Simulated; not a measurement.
# CeTl, r2SCAN: a self-consistent calculation at fixed positions

Program: an electronic-structure code (development build), plane waves with its own PAW datasets. The cell is a known structure type with other elements put in, at an estimated volume. It was generated, and needn't be a real material.

## Input

Lengths are in Å, energies in eV and positions fractional. Keys for the starting density, mixing and convergence are left out.

```yaml
crystal:
  lattice:
    - [4.004251, 0.0, 0.0]
    - [0.0, 4.004251, 0.0]
    - [0.0, 0.0, 4.004251]
  atoms:
    - { symbol: Ce, position: [0.5, 0.5, 0.5] }
    - { symbol: Tl, position: [0.0, 0.0, 0.0] }
kpoints:
  mp_grid: { grid: [5, 5, 5], shift: [0.0, 0.0, 0.0] }
magnetization:
  spin_polarized: false
scf:
  occupations: { method: fermi_dirac }
  lower_state_search: standard
hamiltonian:
  pseudopotentials: { kind: paw }
  xc: r2scan
basis:
  ecutwfc: 500
```

## Result

- Free energy: -18048.7731 eV per cell, -9024.3865 eV per atom (its zero depends on the PAW datasets)
- Energy extrapolated to zero smearing: -18048.6349 eV per cell
- Valence electrons: 25
- k-points at the start of the run: 10
- Spin: not polarised

Electrons near each atom are the smooth valence density's integral over a sphere (radii in Å: Ce 1.40, Tl 1.40). The spheres may overlap, only waves up to 11 Å⁻¹ are summed, and the values aren't ionic charges.

| Atom | Electrons |
|---|---|
| Ce 1 | 9.23 |
| Tl 2 | 11.37 |

Long-wave Fourier components of the smooth valence density, as its integral over the cell times exp(-iG·r), in electrons:

| h k l | d, Å | Re | Im |
|---|---|---|---|
| 0 0 1 | 4.004 | 2.34 | 0.00 |
| 0 1 0 | 4.004 | 2.34 | 0.00 |
| 1 0 0 | 4.004 | 2.34 | 0.00 |
| 0 1 1 | 2.831 | 10.5 | 0.00 |
| 0 1 -1 | 2.831 | 10.5 | 0.00 |
| 1 0 1 | 2.831 | 10.5 | 0.00 |
| 1 0 -1 | 2.831 | 10.5 | 0.00 |
| 1 1 0 | 2.831 | 10.5 | 0.00 |
| 1 -1 0 | 2.831 | 10.5 | 0.00 |
| 1 1 1 | 2.312 | 2.15 | 0.00 |
| 1 1 -1 | 2.312 | 2.15 | 0.00 |
| 1 -1 1 | 2.312 | 2.15 | 0.00 |
| 1 -1 -1 | 2.312 | 2.15 | 0.00 |
| 0 0 2 | 2.002 | 5.37 | 0.00 |

This state isn't known to be the ground state.
